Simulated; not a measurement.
# Bi2Au4, PBE: a self-consistent calculation at fixed positions

Program: an electronic-structure code (development build), plane waves with its own PAW datasets. The cell is strained, with displaced atoms. It was generated, and needn't be a real material.

## Input

Lengths are in Å, energies in eV and positions fractional. Keys for the starting density, mixing and convergence are left out.

```yaml
crystal:
  lattice:
    - [-0.150873, 3.870336, 3.888955]
    - [4.00659, -0.137611, 3.875693]
    - [3.982066, 3.832551, -0.113088]
  atoms:
    - { symbol: Bi, position: [0.990587, 0.04844, 0.989081] }
    - { symbol: Bi, position: [0.252298, 0.220214, 0.274961] }
    - { symbol: Au, position: [0.574785, 0.642864, 0.651924] }
    - { symbol: Au, position: [0.094521, 0.606494, 0.654712] }
    - { symbol: Au, position: [0.602892, 0.622362, 0.164549] }
    - { symbol: Au, position: [0.587996, 0.164086, 0.633875] }
kpoints:
  mp_grid: { grid: [4, 4, 4], shift: [0.5, 0.5, 0.0] }
magnetization:
  spin_polarized: false
scf:
  occupations: { method: fermi_dirac }
  lower_state_search: "off"
hamiltonian:
  pseudopotentials: { kind: paw }
  xc: pbe
basis:
  ecutwfc: 420
```

## Result

- Free energy: -77390.0853 eV per cell, -12898.3475 eV per atom (its zero depends on the PAW datasets)
- Energy extrapolated to zero smearing: -77390.0592 eV per cell
- Valence electrons: 106
- k-points at the start of the run: 32
- Spin: not polarised

Electrons near each atom are the smooth valence density's integral over a sphere (radii in Å: Bi 1.40, Au 1.40). The spheres may overlap, only waves up to 11 Å⁻¹ are summed, and the values aren't ionic charges.

| Atom | Electrons |
|---|---|
| Bi 1 | 12.74 |
| Bi 2 | 12.73 |
| Au 3 | 17.95 |
| Au 4 | 17.91 |
| Au 5 | 17.91 |
| Au 6 | 17.95 |

Long-wave Fourier components of the smooth valence density, as its integral over the cell times exp(-iG·r), in electrons:

| h k l | d, Å | Re | Im |
|---|---|---|---|
| 1 0 0 | 4.662 | -15.4 | 5.27 |
| 0 1 0 | 4.646 | -12.1 | 4.84 |
| 0 0 1 | 4.608 | -10.6 | 13.2 |
| 1 1 1 | 4.436 | -11.5 | -11.4 |
| 0 1 1 | 4.065 | 2.30 | -3.11 |
| 1 1 0 | 3.936 | 0.79 | -4.33 |
| 1 0 1 | 3.916 | 6.10 | 3.23 |
| 1 -1 0 | 2.885 | 14.6 | 1.19 |
| 1 0 -1 | 2.875 | 14.7 | 1.01 |
| 0 1 -1 | 2.814 | 13.7 | 2.93 |
| 1 2 1 | 2.783 | 13.7 | 4.10 |
| 1 1 2 | 2.760 | 14.7 | 1.26 |
| 2 1 1 | 2.740 | 15.1 | -5.56 |
| 1 -1 -1 | 2.483 | 15.5 | 25.1 |

This state isn't known to be the ground state.
